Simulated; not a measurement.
# Cd4Se4CaAl2Si2, r2SCAN: a self-consistent calculation at fixed positions

Program: an electronic-structure code (development build), plane waves with its own PAW datasets. The cell is a stack of two films. It was generated, and needn't be a real material.

## Input

Lengths are in Å, energies in eV and positions fractional. Keys for the starting density, mixing and convergence are left out.

```yaml
crystal:
  lattice:
    - [4.311244, 0.114093, 0.042476]
    - [0.19168, 7.217924, -0.054782]
    - [0.119512, -0.091746, 12.28418]
  atoms:
    - { symbol: Cd, position: [0.735264, 0.540427, 0.209499] }
    - { symbol: Cd, position: [0.234736, 0.506761, 0.534009] }
    - { symbol: Cd, position: [0.195064, 0.021124, 0.108491] }
    - { symbol: Cd, position: [0.710323, 0.016743, 0.427212] }
    - { symbol: Se, position: [0.717128, 0.901515, 0.215444] }
    - { symbol: Se, position: [0.2166, 0.915678, 0.529826] }
    - { symbol: Se, position: [0.22667, 0.407415, 0.112291] }
    - { symbol: Se, position: [0.721586, 0.380413, 0.421758] }
    - { symbol: Ca, position: [0.345619, 0.296055, 0.8301] }
    - { symbol: Al, position: [0.822618, 0.93621, 0.930604] }
    - { symbol: Al, position: [0.828171, 0.667097, 0.72974] }
    - { symbol: Si, position: [0.858161, 0.566256, 0.915419] }
    - { symbol: Si, position: [0.839661, 0.044146, 0.722881] }
kpoints:
  mp_grid: { grid: [4, 3, 2], shift: [0.5, 0.0, 0.0] }
magnetization:
  spin_polarized: false
scf:
  occupations: { method: fermi_dirac }
  lower_state_search: "off"
hamiltonian:
  pseudopotentials: { kind: paw }
  xc: r2scan
basis:
  ecutwfc: 500
```

## Result

- Free energy: -59166.6286 eV per cell, -4551.2791 eV per atom (its zero depends on the PAW datasets)
- Energy extrapolated to zero smearing: -59166.5109 eV per cell
- Valence electrons: 168
- k-points at the start of the run: 12
- Spin: not polarised

Electrons near each atom are the smooth valence density's integral over a sphere (radii in Å: Cd 1.40, Se 1.40, Ca 1.40, Al 1.40, Si 1.40). The spheres may overlap, only waves up to 11 Å⁻¹ are summed, and the values aren't ionic charges.

| Atom | Electrons |
|---|---|
| Cd 1 | 18.69 |
| Cd 2 | 18.59 |
| Cd 3 | 18.67 |
| Cd 4 | 18.74 |
| Se 5 | 15.08 |
| Se 6 | 14.97 |
| Se 7 | 15.00 |
| Se 8 | 15.03 |
| Ca 9 | 8.34 |
| Al 10 | 1.78 |
| Al 11 | 1.80 |
| Si 12 | 3.03 |
| Si 13 | 2.91 |

Long-wave Fourier components of the smooth valence density, as its integral over the cell times exp(-iG·r), in electrons:

| h k l | d, Å | Re | Im |
|---|---|---|---|
| 0 0 1 | 12.281 | -21.0 | -47.6 |
| 0 1 0 | 7.210 | 0.62 | -6.21 |
| 0 1 -1 | 6.261 | -4.79 | -1.35 |
| 0 1 1 | 6.175 | 3.08 | -7.85 |
| 0 0 2 | 6.141 | 19.5 | -23.3 |
| 0 1 -2 | 4.712 | -6.91 | -10.1 |
| 0 1 2 | 4.639 | 17.9 | -5.01 |
| 1 0 0 | 4.306 | 0.89 | 0.31 |
| 0 0 3 | 4.094 | -65.9 | -15.5 |
| 1 0 1 | 4.089 | 34.9 | -10.5 |
| 1 0 -1 | 4.038 | -23.7 | -14.6 |
| 1 1 0 | 3.787 | -6.53 | 7.80 |
| 1 1 1 | 3.628 | -36.6 | -8.64 |
| 1 -1 0 | 3.613 | 11.3 | -0.26 |

This state isn't known to be the ground state.
